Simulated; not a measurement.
# TlYb, a composed functional: a self-consistent calculation at fixed positions

Program: an electronic-structure code (development build), plane waves with its own PAW datasets. The cell is a crystal's, with a point defect. It was generated, and needn't be a real material.

## Input

Lengths are in Å, energies in eV and positions fractional. Keys for the starting density, mixing and convergence are left out.

```yaml
crystal:
  lattice:
    - [3.876392, -0.100198, 0.014969]
    - [-0.100198, 3.868365, -0.110799]
    - [0.014969, -0.110799, 3.879992]
  atoms:
    - { symbol: Tl, position: [0.498538, 0.499683, 0.421098] }
    - { symbol: Yb, position: [0.986382, 0.001431, 0.945523] }
kpoints:
  mp_grid: { grid: [5, 5, 5], shift: [0.0, 0.5, 0.0] }
magnetization:
  spin_polarized: false
scf:
  occupations: { method: methfessel_paxton, width: 0.0291 }
  lower_state_search: "off"
hamiltonian:
  pseudopotentials: { kind: paw }
  xc:
    exchange: { pbe: { weight: 1.0, kappa: 0.743, mu: 0.199 } }
    correlation: { pbe: { weight: 1.0, beta: 0.0769 } }
basis:
  ecutwfc: 420
```

## Result

- Free energy: -25162.4743 eV per cell, -12581.2372 eV per atom (its zero depends on the PAW datasets)
- Energy extrapolated to zero smearing: -25162.4743 eV per cell
- Valence electrons: 37
- k-points at the start of the run: 63
- Spin: not polarised

Electrons near each atom are the smooth valence density's integral over a sphere (radii in Å: Tl 1.40, Yb 1.40). The spheres may overlap, only waves up to 11 Å⁻¹ are summed, and the values aren't ionic charges.

| Atom | Electrons |
|---|---|
| Tl 1 | 11.35 |
| Yb 2 | 21.99 |

Long-wave Fourier components of the smooth valence density, as its integral over the cell times exp(-iG·r), in electrons:

| h k l | d, Å | Re | Im |
|---|---|---|---|
| 0 0 1 | 3.875 | 9.89 | 2.10 |
| 1 0 0 | 3.873 | 9.84 | 1.52 |
| 0 1 0 | 3.860 | 9.92 | -0.19 |
| 0 1 -1 | 2.816 | 20.5 | -8.47 |
| 1 -1 0 | 2.807 | 22.1 | 1.53 |
| 1 0 1 | 2.747 | 19.6 | 9.47 |
| 1 0 -1 | 2.732 | 20.4 | -6.82 |
| 1 1 0 | 2.666 | 21.2 | 1.24 |
| 0 1 1 | 2.660 | 19.6 | 7.81 |
| 1 -1 1 | 2.324 | 8.27 | 3.51 |
| 1 1 -1 | 2.234 | 8.88 | -1.39 |
| 1 -1 -1 | 2.226 | 8.93 | -1.14 |
| 1 1 1 | 2.161 | 8.10 | 3.19 |
| 0 0 2 | 1.938 | 10.9 | 10.3 |

This state isn't known to be the ground state.
